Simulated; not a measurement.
# Fe4O10Sb2, r2SCAN: a self-consistent calculation at fixed positions

Program: an electronic-structure code (development build), plane waves with its own PAW datasets. The cell is a known structure type with other elements put in, at an estimated volume. It was generated, and needn't be a real material.

## Input

Lengths are in Å, energies in eV and positions fractional. Keys for the starting density, mixing and convergence are left out.

```yaml
crystal:
  lattice:
    - [2.073238, 3.956064, 3.369538]
    - [2.073238, -3.956064, 3.369538]
    - [3.488432, 0.0, -6.739076]
  atoms:
    - { symbol: Fe, position: [0.5, 0.5, 0.0] }
    - { symbol: Fe, position: [0.0, 0.0, 0.5] }
    - { symbol: Fe, position: [0.0, 0.5, 0.5] }
    - { symbol: Fe, position: [0.0, 0.5, 0.0] }
    - { symbol: O, position: [0.317, 0.805, 0.621] }
    - { symbol: O, position: [0.695, 0.183, 0.879] }
    - { symbol: O, position: [0.683, 0.195, 0.379] }
    - { symbol: O, position: [0.305, 0.817, 0.121] }
    - { symbol: O, position: [0.783, 0.803, 0.606] }
    - { symbol: O, position: [0.697, 0.717, 0.894] }
    - { symbol: O, position: [0.217, 0.197, 0.394] }
    - { symbol: O, position: [0.303, 0.283, 0.106] }
    - { symbol: O, position: [0.1175, 0.3825, 0.75] }
    - { symbol: O, position: [0.8825, 0.6175, 0.25] }
    - { symbol: Sb, position: [0.3744, 0.1256, 0.25] }
    - { symbol: Sb, position: [0.6256, 0.8744, 0.75] }
kpoints:
  mp_grid: { grid: [4, 4, 3], shift: [0.5, 0.5, 0.0] }
magnetization:
  spin_polarized: false
scf:
  occupations: { method: fermi_dirac, width: 0.0291 }
  lower_state_search: "off"
hamiltonian:
  pseudopotentials: { kind: paw }
  xc: r2scan
basis:
  ecutwfc: 500
```

## Result

- Free energy: -36598.0801 eV per cell, -2287.3800 eV per atom (its zero depends on the PAW datasets)
- Energy extrapolated to zero smearing: -36598.0568 eV per cell
- Valence electrons: 154
- k-points at the start of the run: 16
- Spin: not polarised

Electrons near each atom are the smooth valence density's integral over a sphere (radii in Å: Fe 1.40, O 0.95, Sb 1.40). The spheres may overlap, only waves up to 11 Å⁻¹ are summed, and the values aren't ionic charges.

| Atom | Electrons |
|---|---|
| Fe 1 | 15.25 |
| Fe 2 | 15.25 |
| Fe 3 | 15.36 |
| Fe 4 | 15.36 |
| O 5 | 6.05 |
| O 6 | 6.05 |
| O 7 | 6.05 |
| O 8 | 6.05 |
| O 9 | 6.08 |
| O 10 | 6.08 |
| O 11 | 6.08 |
| O 12 | 6.08 |
| O 13 | 5.56 |
| O 14 | 5.56 |
| Sb 15 | 17.78 |
| Sb 16 | 17.78 |

Long-wave Fourier components of the smooth valence density, as its integral over the cell times exp(-iG·r), in electrons:

| h k l | d, Å | Re | Im |
|---|---|---|---|
| 0 1 0 | 5.149 | -9.62 | 0.00 |
| 1 0 0 | 5.149 | 9.62 | 0.00 |
| 0 1 -1 | 5.130 | -9.10 | 0.00 |
| 1 0 -1 | 5.130 | -9.10 | 0.00 |
| 1 -1 0 | 3.956 | -0.92 | 0.00 |
| 0 1 1 | 3.435 | -46.6 | 0.00 |
| 1 0 1 | 3.435 | -46.6 | 0.00 |
| 0 1 -2 | 3.419 | -47.5 | 0.00 |
| 1 0 -2 | 3.419 | 47.5 | 0.00 |
| 1 1 0 | 3.390 | -31.2 | 0.00 |
| 1 -1 1 | 3.380 | -31.0 | 0.00 |
| 1 -1 -1 | 3.380 | 31.0 | 0.00 |
| 1 1 -2 | 3.369 | 29.0 | 0.00 |
| 0 0 2 | 3.251 | 24.3 | 0.00 |

This state isn't known to be the ground state.
